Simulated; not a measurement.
# Ho4O4Cl4, PBE +U: a self-consistent calculation at fixed positions

Program: an electronic-structure code (development build), plane waves with its own PAW datasets. The cell is a slab in vacuum. It was generated, and needn't be a real material.

## Input

Lengths are in Å, energies in eV and positions fractional. Keys for the starting density, mixing and convergence are left out.

```yaml
crystal:
  lattice:
    - [6.766515, 0.0, 0.0]
    - [0.000612, -3.986175, 0.0]
    - [0.0, 0.0, 22.96900871]
  atoms:
    - { symbol: Ho, position: [0.166482, 0.496858, 0.45959258], spin: 4.0 }
    - { symbol: Ho, position: [0.177338, 0.501529, 0.62981035], spin: 4.0 }
    - { symbol: Ho, position: [0.830008, 0.995341, 0.37006386], spin: -4.0 }
    - { symbol: Ho, position: [0.835306, 0.984999, 0.54445622], spin: -4.0 }
    - { symbol: O, position: [0.996778, 0.997801, 0.45806681], spin: 0.0 }
    - { symbol: O, position: [0.013051, 0.971554, 0.62993614], spin: 0.0 }
    - { symbol: O, position: [0.001167, 0.485195, 0.37006748], spin: 0.0 }
    - { symbol: O, position: [0.002914, 0.486624, 0.54743173], spin: 0.0 }
    - { symbol: Cl, position: [0.63701, 0.479763, 0.45745415], spin: 0.0 }
    - { symbol: Cl, position: [0.64522, 0.469625, 0.62991442], spin: 0.0 }
    - { symbol: Cl, position: [0.366975, 0.000332, 0.37384117], spin: 0.0 }
    - { symbol: Cl, position: [0.36556, 0.009715, 0.54525802], spin: 0.0 }
  symmetry: { detect: false, time_reversal: true }
kpoints:
  mp_grid: { grid: [3, 5, 1], shift: [0.5, 0.0, 0.0] }
magnetization:
  spin_polarized: true
scf:
  occupations: { method: fermi_dirac, width: 0.0848 }
  lower_state_search: "off"
hamiltonian:
  pseudopotentials: { kind: paw }
  xc: pbe
  hubbard:
    projectors: all-electron-ortho-atomic
    sites: [{ species: Ho, l: f, u: 4.59, j: 0.66 }]
efield:
  axis: 3
  dipole_correction: true
basis:
  ecutwfc: 420
```

## Result

- Free energy: -51888.1942 eV per cell, -4324.0162 eV per atom (its zero depends on the PAW datasets)
- Energy extrapolated to zero smearing: -51888.1941 eV per cell
- Valence electrons: 136
- k-points at the start of the run: 8
- Spin: collinear
- Total spin moment of the cell: about 0.0 μB

Electrons near each atom are the smooth valence density's integral over a sphere (radii in Å: Ho 1.40, O 0.95, Cl 1.28). The spheres may overlap, only waves up to 11 Å⁻¹ are summed, and the values aren't ionic charges. The spin moments are the program's own, from other spheres that don't overlap.

| Atom | Electrons | Spin moment, μB |
|---|---|---|
| Ho 1 | 18.71 | 3.94 |
| Ho 2 | 18.73 | 3.91 |
| Ho 3 | 18.65 | -3.92 |
| Ho 4 | 18.75 | -3.94 |
| O 5 | 5.71 | 0.00 |
| O 6 | 5.64 | 0.00 |
| O 7 | 5.61 | 0.00 |
| O 8 | 5.73 | 0.00 |
| Cl 9 | 6.23 | 0.00 |
| Cl 10 | 6.19 | 0.00 |
| Cl 11 | 6.19 | 0.00 |
| Cl 12 | 6.24 | 0.00 |

Long-wave Fourier components of the smooth valence density, as the integral over the cell of the density times exp(-iG·r), in electrons:

| h k l | d, Å | Re | Im |
|---|---|---|---|
| 0 0 1 | 22.969 | -111 | 0.93 |
| 0 0 2 | 11.485 | 52.5 | -1.41 |
| 0 0 3 | 7.656 | 4.97 | 1.33 |
| 1 0 0 | 6.766 | 43.1 | -0.64 |
| 1 0 1 | 6.491 | -24.5 | 0.65 |
| 1 0 -1 | 6.491 | -46.6 | 0.59 |
| 1 0 2 | 5.830 | 5.46 | -0.82 |
| 1 0 -2 | 5.830 | 29.2 | -0.22 |
| 0 0 4 | 5.742 | -31.4 | -0.89 |
| 1 0 3 | 5.070 | 0.26 | 1.17 |
| 1 0 -3 | 5.070 | 1.38 | -0.36 |
| 0 0 5 | 4.594 | 21.5 | 0.38 |
| 1 0 4 | 4.378 | 10.6 | -1.50 |
| 1 0 -4 | 4.378 | -29.5 | 0.71 |

This state isn't known to be the ground state. An open f shell has many self-consistent states, and a run often ends in a higher one.
